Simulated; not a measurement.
# Ba4Bi4Zn2, PBE: a self-consistent calculation at fixed positions

Program: an electronic-structure code (development build), plane waves with its own PAW datasets. The cell matches entry 4315627 of the Crystallography Open Database, at 0.997 times its volume per atom.

## Input

Lengths are in Å, energies in eV and positions fractional. Keys for the starting density, mixing and convergence are left out.

```yaml
crystal:
  lattice:
    - [0.0, 0.0, 7.08228]
    - [7.155711, -3.63655, 3.54114]
    - [7.155711, 3.63655, -3.54114]
  atoms:
    - { symbol: Ba, position: [0.29327, 0.07086, 0.6574] }
    - { symbol: Ba, position: [0.70673, 0.92914, 0.3426] }
    - { symbol: Ba, position: [0.20673, 0.6574, 0.07086] }
    - { symbol: Ba, position: [0.79327, 0.3426, 0.92914] }
    - { symbol: Bi, position: [0.28871, 0.82502, 0.40244] }
    - { symbol: Bi, position: [0.71129, 0.17498, 0.59756] }
    - { symbol: Bi, position: [0.21129, 0.40244, 0.82502] }
    - { symbol: Bi, position: [0.78871, 0.59756, 0.17498] }
    - { symbol: Zn, position: [0.25, 0.5, 0.5] }
    - { symbol: Zn, position: [0.75, 0.5, 0.5] }
kpoints:
  mp_grid: { grid: [4, 3, 3], shift: [0.0, 0.5, 0.5] }
magnetization:
  spin_polarized: false
scf:
  occupations: { method: fermi_dirac, width: 0.0213 }
  lower_state_search: "off"
hamiltonian:
  pseudopotentials: { kind: paw }
  xc: pbe
basis:
  ecutwfc: 420
```

## Result

- Free energy: -80030.0755 eV per cell, -8003.0075 eV per atom (its zero depends on the PAW datasets)
- Energy extrapolated to zero smearing: -80030.0754 eV per cell
- Valence electrons: 124
- k-points at the start of the run: 14
- Spin: not polarised

Electrons near each atom are the smooth valence density's integral over a sphere (radii in Å: Ba 1.40, Bi 1.40, Zn 1.40). The spheres may overlap, only waves up to 11 Å⁻¹ are summed, and the values aren't ionic charges.

| Atom | Electrons |
|---|---|
| Ba 1 | 7.36 |
| Ba 2 | 7.36 |
| Ba 3 | 7.36 |
| Ba 4 | 7.36 |
| Bi 5 | 12.96 |
| Bi 6 | 12.96 |
| Bi 7 | 12.96 |
| Bi 8 | 12.96 |
| Zn 9 | 11.18 |
| Zn 10 | 11.18 |

Long-wave Fourier components of the smooth valence density, as its integral over the cell times exp(-iG·r), in electrons:

| h k l | d, Å | Re | Im |
|---|---|---|---|
| 0 1 1 | 7.156 | 25.5 | 0.00 |
| 0 1 0 | 6.484 | -26.0 | 0.00 |
| 0 0 1 | 6.484 | -26.0 | 0.00 |
| 1 0 -2 | 4.139 | -20.0 | 0.00 |
| 1 2 0 | 4.139 | 20.0 | 0.00 |
| 1 -1 -1 | 4.139 | 20.0 | 0.00 |
| 1 1 1 | 4.139 | -20.0 | 0.00 |
| 0 2 1 | 3.989 | -18.2 | 0.00 |
| 0 1 2 | 3.989 | -18.2 | 0.00 |
| 0 1 -1 | 3.637 | -31.0 | 0.00 |
| 0 2 2 | 3.578 | -35.1 | 0.00 |
| 2 1 -1 | 3.541 | 36.9 | 0.00 |
| 0 2 0 | 3.242 | 14.9 | 0.00 |
| 0 0 2 | 3.242 | 14.9 | 0.00 |

This state isn't known to be the ground state.
